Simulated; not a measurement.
# ZrOs, PBE: a self-consistent calculation at fixed positions

Program: an electronic-structure code (development build), plane waves with its own PAW datasets. The cell is strained, with displaced atoms. It was generated, and needn't be a real material.

## Input

Lengths are in Å, energies in eV and positions fractional. Keys for the starting density, mixing and convergence are left out.

```yaml
crystal:
  lattice:
    - [3.161786, 0.039057, -0.056114]
    - [0.039057, 3.205075, 0.072676]
    - [-0.056114, 0.072676, 3.278492]
  atoms:
    - { symbol: Zr, position: [0.5036, 0.543303, 0.511956] }
    - { symbol: Os, position: [0.003599, 0.982553, 0.022743] }
kpoints:
  mp_grid: { grid: [6, 6, 6], shift: [0.5, 0.5, 0.5] }
magnetization:
  spin_polarized: false
scf:
  occupations: { method: fermi_dirac }
  lower_state_search: "off"
hamiltonian:
  pseudopotentials: { kind: paw }
  xc: pbe
basis:
  ecutwfc: 420
```

## Result

- Free energy: -15569.1489 eV per cell, -7784.5744 eV per atom (its zero depends on the PAW datasets)
- Energy extrapolated to zero smearing: -15569.1400 eV per cell
- Valence electrons: 28
- k-points at the start of the run: 108
- Spin: not polarised

Electrons near each atom are the smooth valence density's integral over a sphere (radii in Å: Zr 1.40, Os 1.40). The spheres may overlap, only waves up to 11 Å⁻¹ are summed, and the values aren't ionic charges.

| Atom | Electrons |
|---|---|
| Zr 1 | 10.45 |
| Os 2 | 15.05 |

Long-wave Fourier components of the smooth valence density, as its integral over the cell times exp(-iG·r), in electrons:

| h k l | d, Å | Re | Im |
|---|---|---|---|
| 0 0 1 | 3.274 | 3.30 | -0.94 |
| 0 1 0 | 3.202 | 3.49 | 2.84 |
| 1 0 0 | 3.160 | 3.28 | -0.08 |
| 0 1 1 | 2.343 | 10.6 | -1.65 |
| 1 0 -1 | 2.315 | 10.6 | 1.00 |
| 1 1 0 | 2.278 | 10.2 | -0.60 |
| 0 1 -1 | 2.239 | 9.77 | 0.80 |
| 1 0 1 | 2.234 | 9.90 | -1.40 |
| 1 -1 0 | 2.221 | 9.74 | 0.13 |
| 1 -1 -1 | 1.888 | 1.84 | -0.84 |
| 1 1 1 | 1.876 | 1.85 | 0.74 |
| 1 1 -1 | 1.865 | 1.60 | 1.58 |
| 1 -1 1 | 1.791 | 1.42 | -1.49 |
| 0 0 2 | 1.637 | 4.95 | -1.19 |

This state isn't known to be the ground state.
